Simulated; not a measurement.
# Si4LuPt2Tm, a composed functional: a self-consistent calculation at fixed positions

Program: an electronic-structure code (development build), plane waves with its own PAW datasets. The cell is a stack of two films. It was generated, and needn't be a real material.

## Input

Lengths are in Å, energies in eV and positions fractional. Keys for the starting density, mixing and convergence are left out.

```yaml
crystal:
  lattice:
    - [5.500016, -0.214299, -0.092064]
    - [-1.19169, -3.617962, -0.035888]
    - [-0.105985, 0.102701, 6.374175]
  atoms:
    - { symbol: Si, position: [0.885662, 0.305172, 0.071041] }
    - { symbol: Si, position: [0.634877, 0.727178, 0.534372] }
    - { symbol: Lu, position: [0.278414, 0.008405, 0.302306] }
    - { symbol: Pt, position: [0.707574, 0.733749, 0.13346] }
    - { symbol: Pt, position: [0.837693, 0.310419, 0.478603] }
    - { symbol: Si, position: [0.823091, 0.603686, 0.86793] }
    - { symbol: Si, position: [0.667928, 0.044985, 0.734727] }
    - { symbol: Tm, position: [0.224276, 0.303494, 0.811635] }
kpoints:
  mp_grid: { grid: [4, 5, 3], shift: [0.5, 0.0, 0.0] }
magnetization:
  spin_polarized: true
scf:
  occupations: { method: gaussian, width: 0.038 }
hamiltonian:
  pseudopotentials: { kind: paw }
  xc: { exchange: r2scan, correlation: pbe }
basis:
  ecutwfc: 500
```

## Result

- Free energy: -55279.2337 eV per cell, -6909.9042 eV per atom (its zero depends on the PAW datasets)
- Energy extrapolated to zero smearing: -55279.2324 eV per cell
- Valence electrons: 100
- k-points at the start of the run: 30
- Spin: collinear
- Total spin moment of the cell: about 1.5 μB

Electrons near each atom are the smooth valence density's integral over a sphere (radii in Å: Si 1.40, Lu 1.40, Pt 1.40, Tm 1.40). The spheres may overlap, only waves up to 11 Å⁻¹ are summed, and the values aren't ionic charges. The spin moments are the program's own, from other spheres that don't overlap.

| Atom | Electrons | Spin moment, μB |
|---|---|---|
| Si 1 | 5.11 | 0.00 |
| Si 2 | 4.98 | 0.00 |
| Lu 3 | 22.79 | -0.01 |
| Pt 4 | 17.95 | -0.01 |
| Pt 5 | 17.78 | -0.01 |
| Si 6 | 5.79 | 0.00 |
| Si 7 | 5.40 | 0.00 |
| Tm 8 | 20.98 | 1.66 |

Long-wave Fourier components of the smooth valence density, as its integral over the cell times exp(-iG·r), in electrons:

| h k l | d, Å | Re | Im |
|---|---|---|---|
| 0 0 1 | 6.369 | -3.04 | -11.5 |
| 1 0 0 | 5.288 | 3.45 | -4.76 |
| 1 0 -1 | 4.153 | -10.1 | -8.88 |
| 1 0 1 | 3.989 | 2.67 | 4.12 |
| 0 1 0 | 3.660 | 6.50 | -15.9 |
| 1 -1 0 | 3.495 | 11.7 | -4.74 |
| 0 1 -1 | 3.216 | -24.9 | 30.6 |
| 0 0 2 | 3.185 | -15.0 | 13.2 |
| 0 1 1 | 3.133 | 13.7 | -8.69 |
| 1 -1 1 | 3.066 | 0.90 | 14.8 |
| 1 -1 -1 | 3.062 | 44.0 | -1.48 |
| 1 0 -2 | 2.779 | -21.5 | 26.7 |
| 1 1 0 | 2.683 | -22.6 | -25.1 |
| 1 0 2 | 2.680 | 33.1 | 34.0 |

This state isn't known to be the ground state. An open f shell has many self-consistent states, and a run often ends in a higher one.
